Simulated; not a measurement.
# Si3Zn3Li3, r2SCAN: a self-consistent calculation at fixed positions

Program: an electronic-structure code (development build), plane waves with its own PAW datasets. The cell is a known structure type with other elements put in, then strained and with its atoms displaced. It was generated, and needn't be a real material.

## Input

Lengths are in Å, energies in eV and positions fractional. Keys for the starting density, mixing and convergence are left out.

```yaml
crystal:
  lattice:
    - [2.143574, 3.723979, -0.002111]
    - [-2.139763, 3.721778, -0.00172]
    - [-0.000856, -0.004842, 9.392303]
  atoms:
    - { symbol: Si, position: [0.981472, 0.055359, 0.014664] }
    - { symbol: Zn, position: [0.983724, 0.998031, 0.277271] }
    - { symbol: Zn, position: [0.990167, 0.010962, 0.698539] }
    - { symbol: Li, position: [0.378203, 0.363267, 0.495489] }
    - { symbol: Zn, position: [0.660465, 0.641295, 0.003582] }
    - { symbol: Li, position: [0.362411, 0.338235, 0.172962] }
    - { symbol: Li, position: [0.333364, 0.311146, 0.860062] }
    - { symbol: Si, position: [0.613148, 0.697214, 0.377002] }
    - { symbol: Si, position: [0.677056, 0.637097, 0.615946] }
kpoints:
  mp_grid: { grid: [5, 5, 2], shift: [0.5, 0.5, 0.0] }
magnetization:
  spin_polarized: false
scf:
  occupations: { method: cold, width: 0.029 }
  lower_state_search: "off"
hamiltonian:
  pseudopotentials: { kind: paw }
  xc: r2scan
basis:
  ecutwfc: 500
```

## Result

- Free energy: -12510.2491 eV per cell, -1390.0277 eV per atom (its zero depends on the PAW datasets)
- Energy extrapolated to zero smearing: -12510.2489 eV per cell
- Valence electrons: 57
- k-points at the start of the run: 26
- Spin: not polarised

Electrons near each atom are the smooth valence density's integral over a sphere (radii in Å: Si 1.40, Zn 1.40, Li 1.40). The spheres may overlap, only waves up to 11 Å⁻¹ are summed, and the values aren't ionic charges.

| Atom | Electrons |
|---|---|
| Si 1 | 3.47 |
| Zn 2 | 11.31 |
| Zn 3 | 11.19 |
| Li 4 | 2.86 |
| Zn 5 | 11.40 |
| Li 6 | 2.74 |
| Li 7 | 2.58 |
| Si 8 | 3.36 |
| Si 9 | 3.38 |

Long-wave Fourier components of the smooth valence density, as its integral over the cell times exp(-iG·r), in electrons:

| h k l | d, Å | Re | Im |
|---|---|---|---|
| 0 0 1 | 9.392 | 4.49 | -1.53 |
| 0 0 2 | 4.696 | -4.22 | -3.12 |
| 1 1 0 | 3.723 | 14.2 | -5.91 |
| 1 0 0 | 3.715 | 9.46 | 7.65 |
| 0 1 0 | 3.711 | 9.57 | 3.86 |
| 1 1 -1 | 3.462 | -7.30 | -6.34 |
| 1 1 1 | 3.460 | -4.59 | -7.92 |
| 1 0 -1 | 3.455 | -6.42 | 4.92 |
| 1 0 1 | 3.453 | -5.82 | 5.78 |
| 0 1 -1 | 3.452 | -8.10 | 4.58 |
| 0 1 1 | 3.451 | -6.28 | 3.98 |
| 0 0 3 | 3.131 | 17.4 | 2.82 |
| 1 1 -2 | 2.919 | -14.9 | -5.60 |
| 1 1 2 | 2.916 | -16.5 | -11.5 |

This state isn't known to be the ground state.
